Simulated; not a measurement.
# In3SbI2La4, r2SCAN: a self-consistent calculation at fixed positions

Program: an electronic-structure code (development build), plane waves with its own PAW datasets. The cell is a crystal's, with a point defect. It was generated, and needn't be a real material.

## Input

Lengths are in Å, energies in eV and positions fractional. Keys for the starting density, mixing and convergence are left out.

```yaml
crystal:
  lattice:
    - [4.539002, -0.040447, -0.057784]
    - [-2.304529, 3.91946, 0.116209]
    - [-0.232692, 0.406018, 18.10191]
  atoms:
    - { symbol: In, position: [0.671455, 0.33655, 0.010935] }
    - { symbol: Sb, position: [0.320666, 0.648328, 0.505513] }
    - { symbol: In, position: [0.683161, 0.353457, 0.490653] }
    - { symbol: In, position: [0.354068, 0.633877, 0.993112] }
    - { symbol: I, position: [0.346022, 0.702068, 0.250016] }
    - { symbol: I, position: [0.689122, 0.38131, 0.747321] }
    - { symbol: La, position: [0.002222, 0.982458, 0.121923] }
    - { symbol: La, position: [0.969868, 0.974877, 0.62254] }
    - { symbol: La, position: [0.018172, 0.014193, 0.384062] }
    - { symbol: La, position: [0.018598, 0.98545, 0.883474] }
kpoints:
  mp_grid: { grid: [5, 5, 1], shift: [0.0, 0.5, 0.0] }
magnetization:
  spin_polarized: false
scf:
  occupations: { method: methfessel_paxton, width: 0.0953 }
  lower_state_search: "off"
hamiltonian:
  pseudopotentials: { kind: paw }
  xc: r2scan
total_charge: 1
basis:
  ecutwfc: 500
```

## Result

- Free energy: -63468.2478 eV per cell, -6346.8248 eV per atom (its zero depends on the PAW datasets)
- Energy extrapolated to zero smearing: -63468.2457 eV per cell
- Valence electrons: 131
- k-points at the start of the run: 13
- Spin: not polarised

Electrons near each atom are the smooth valence density's integral over a sphere (radii in Å: In 1.40, Sb 1.40, I 1.40, La 1.40). The spheres may overlap, only waves up to 11 Å⁻¹ are summed, and the values aren't ionic charges.

| Atom | Electrons |
|---|---|
| In 1 | 11.80 |
| Sb 2 | 13.40 |
| In 3 | 11.85 |
| In 4 | 11.81 |
| I 5 | 15.10 |
| I 6 | 15.11 |
| La 7 | 8.12 |
| La 8 | 8.14 |
| La 9 | 8.15 |
| La 10 | 8.12 |

Long-wave Fourier components of the smooth valence density, as its integral over the cell times exp(-iG·r), in electrons:

| h k l | d, Å | Re | Im |
|---|---|---|---|
| 0 0 1 | 18.084 | -2.22 | -0.51 |
| 0 0 2 | 9.042 | 21.4 | -0.81 |
| 0 0 3 | 6.028 | -1.06 | -1.55 |
| 0 0 4 | 4.521 | 40.7 | 2.64 |
| 1 -1 0 | 3.950 | -5.15 | -1.24 |
| 0 1 0 | 3.896 | -13.0 | 5.16 |
| 1 -1 -1 | 3.896 | -16.4 | -5.01 |
| 1 0 0 | 3.892 | -7.40 | 0.56 |
| 0 1 1 | 3.844 | 18.5 | -6.70 |
| 1 -1 1 | 3.824 | 22.0 | 2.13 |
| 1 0 1 | 3.806 | -21.6 | 3.44 |
| 1 0 -1 | 3.804 | 18.6 | -1.42 |
| 0 1 -1 | 3.774 | -15.9 | 3.57 |
| 1 -1 -2 | 3.680 | -2.14 | 3.78 |

This state isn't known to be the ground state.
